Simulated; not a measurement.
# Cu2Zr4Sb6, PBE: a self-consistent calculation at fixed positions

Program: an electronic-structure code (development build), plane waves with its own PAW datasets. The cell is a slab in vacuum. It was generated, and needn't be a real material.

## Input

Lengths are in Å, energies in eV and positions fractional. Keys for the starting density, mixing and convergence are left out.

```yaml
crystal:
  lattice:
    - [3.801037, 0.0, 0.0]
    - [-0.000159, 3.801201, 0.0]
    - [0.0, 0.0, 31.54628092]
  atoms:
    - { symbol: Cu, position: [0.009965, 0.995198, 0.27110418] }
    - { symbol: Cu, position: [0.994466, 0.009178, 0.53645556] }
    - { symbol: Zr, position: [0.017181, 0.50046, 0.46388573] }
    - { symbol: Zr, position: [0.990393, 0.475031, 0.73055461] }
    - { symbol: Zr, position: [0.501035, 0.984294, 0.34209645] }
    - { symbol: Zr, position: [0.497105, 0.994382, 0.60570547] }
    - { symbol: Sb, position: [0.48606, 0.494742, 0.26944539] }
    - { symbol: Sb, position: [0.505063, 0.491032, 0.53329183] }
    - { symbol: Sb, position: [0.990229, 0.500049, 0.3746772] }
    - { symbol: Sb, position: [0.997519, 0.489093, 0.63986692] }
    - { symbol: Sb, position: [0.508328, 0.998026, 0.43445699] }
    - { symbol: Sb, position: [0.508303, 0.003873, 0.7010345] }
kpoints:
  mp_grid: { grid: [5, 5, 1], shift: [0.0, 0.0, 0.0] }
magnetization:
  spin_polarized: false
scf:
  occupations: { method: fermi_dirac }
  lower_state_search: "off"
hamiltonian:
  pseudopotentials: { kind: paw }
  xc: pbe
efield:
  axis: 3
  dipole_correction: true
basis:
  ecutwfc: 420
```

## Result

- Free energy: -68895.0625 eV per cell, -5741.2552 eV per atom (its zero depends on the PAW datasets)
- Energy extrapolated to zero smearing: -68894.9028 eV per cell
- Valence electrons: 176
- k-points at the start of the run: 13
- Spin: not polarised

Electrons near each atom are the smooth valence density's integral over a sphere (radii in Å: Cu 1.40, Zr 1.40, Sb 1.40). The spheres may overlap, only waves up to 11 Å⁻¹ are summed, and the values aren't ionic charges.

| Atom | Electrons |
|---|---|
| Cu 1 | 18.50 |
| Cu 2 | 18.66 |
| Zr 3 | 10.25 |
| Zr 4 | 10.09 |
| Zr 5 | 10.15 |
| Zr 6 | 10.13 |
| Sb 7 | 13.20 |
| Sb 8 | 13.36 |
| Sb 9 | 13.40 |
| Sb 10 | 13.38 |
| Sb 11 | 13.40 |
| Sb 12 | 13.37 |

Long-wave Fourier components of the smooth valence density, as its integral over the cell times exp(-iG·r), in electrons:

| h k l | d, Å | Re | Im |
|---|---|---|---|
| 0 0 1 | 31.546 | -105 | -10.5 |
| 0 0 2 | 15.773 | -9.58 | -1.63 |
| 0 0 3 | 10.515 | 26.7 | 16.2 |
| 0 0 4 | 7.887 | 24.3 | -8.09 |
| 0 0 5 | 6.309 | -28.6 | -4.38 |
| 0 0 6 | 5.258 | -15.9 | -7.47 |
| 0 0 7 | 4.507 | 23.1 | 27.8 |
| 0 0 8 | 3.943 | 14.2 | -23.0 |
| 0 1 0 | 3.801 | 10.9 | -2.37 |
| 1 0 0 | 3.801 | 10.6 | 0.43 |
| 0 1 1 | 3.774 | -3.48 | -4.40 |
| 0 1 -1 | 3.774 | -9.34 | 7.18 |
| 1 0 1 | 3.774 | -8.17 | -2.83 |
| 1 0 -1 | 3.774 | -3.01 | 0.75 |

This state isn't known to be the ground state.
